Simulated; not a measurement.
# Pt2DySi2, PBE: a self-consistent calculation at fixed positions

Program: an electronic-structure code (development build), plane waves with its own PAW datasets. The cell is strained, with displaced atoms. It was generated, and needn't be a real material.

## Input

Lengths are in Å, energies in eV and positions fractional. Keys for the starting density, mixing and convergence are left out.

```yaml
crystal:
  lattice:
    - [0.002381, 4.146584, -0.000424]
    - [4.143122, 0.002381, 0.005684]
    - [2.066036, 2.074984, -4.892704]
  atoms:
    - { symbol: Pt, position: [0.738331, 0.254372, 0.500528] }
    - { symbol: Pt, position: [0.257981, 0.759501, 0.498858] }
    - { symbol: Dy, position: [0.993586, 0.001615, 0.005316] }
    - { symbol: Si, position: [0.360381, 0.37686, 0.256156] }
    - { symbol: Si, position: [0.615561, 0.622181, 0.749493] }
kpoints:
  mp_grid: { grid: [5, 5, 4], shift: [0.0, 0.0, 0.0] }
magnetization:
  spin_polarized: false
scf:
  occupations: { method: fermi_dirac }
  lower_state_search: "off"
hamiltonian:
  pseudopotentials: { kind: paw }
  xc: pbe
basis:
  ecutwfc: 420
```

## Result

- Free energy: -36924.2205 eV per cell, -7384.8441 eV per atom (its zero depends on the PAW datasets)
- Energy extrapolated to zero smearing: -36923.8159 eV per cell
- Valence electrons: 64
- k-points at the start of the run: 51
- Spin: not polarised

Electrons near each atom are the smooth valence density's integral over a sphere (radii in Å: Pt 1.40, Dy 1.40, Si 1.40). The spheres may overlap, only waves up to 11 Å⁻¹ are summed, and the values aren't ionic charges.

| Atom | Electrons |
|---|---|
| Pt 1 | 17.36 |
| Pt 2 | 17.36 |
| Dy 3 | 17.90 |
| Si 4 | 3.99 |
| Si 5 | 3.95 |

Long-wave Fourier components of the smooth valence density, as its integral over the cell times exp(-iG·r), in electrons:

| h k l | d, Å | Re | Im |
|---|---|---|---|
| 0 0 1 | 4.895 | -13.1 | -0.61 |
| 0 1 0 | 3.819 | 12.5 | -0.18 |
| 1 0 1 | 3.818 | 13.6 | -0.03 |
| 1 0 0 | 3.818 | 10.5 | 0.38 |
| 0 1 1 | 3.812 | 11.9 | -0.59 |
| 1 1 1 | 2.933 | -6.79 | 0.74 |
| 1 -1 0 | 2.929 | -6.82 | -0.40 |
| 0 1 -1 | 2.567 | 11.7 | 0.30 |
| 1 0 2 | 2.565 | 11.1 | -0.27 |
| 1 0 -1 | 2.564 | 13.3 | 0.92 |
| 0 1 2 | 2.560 | 12.1 | -0.89 |
| 1 1 0 | 2.518 | 28.9 | -0.26 |
| 1 -1 1 | 2.516 | 28.9 | 1.21 |
| 1 1 2 | 2.514 | 28.8 | -0.93 |

This state isn't known to be the ground state.
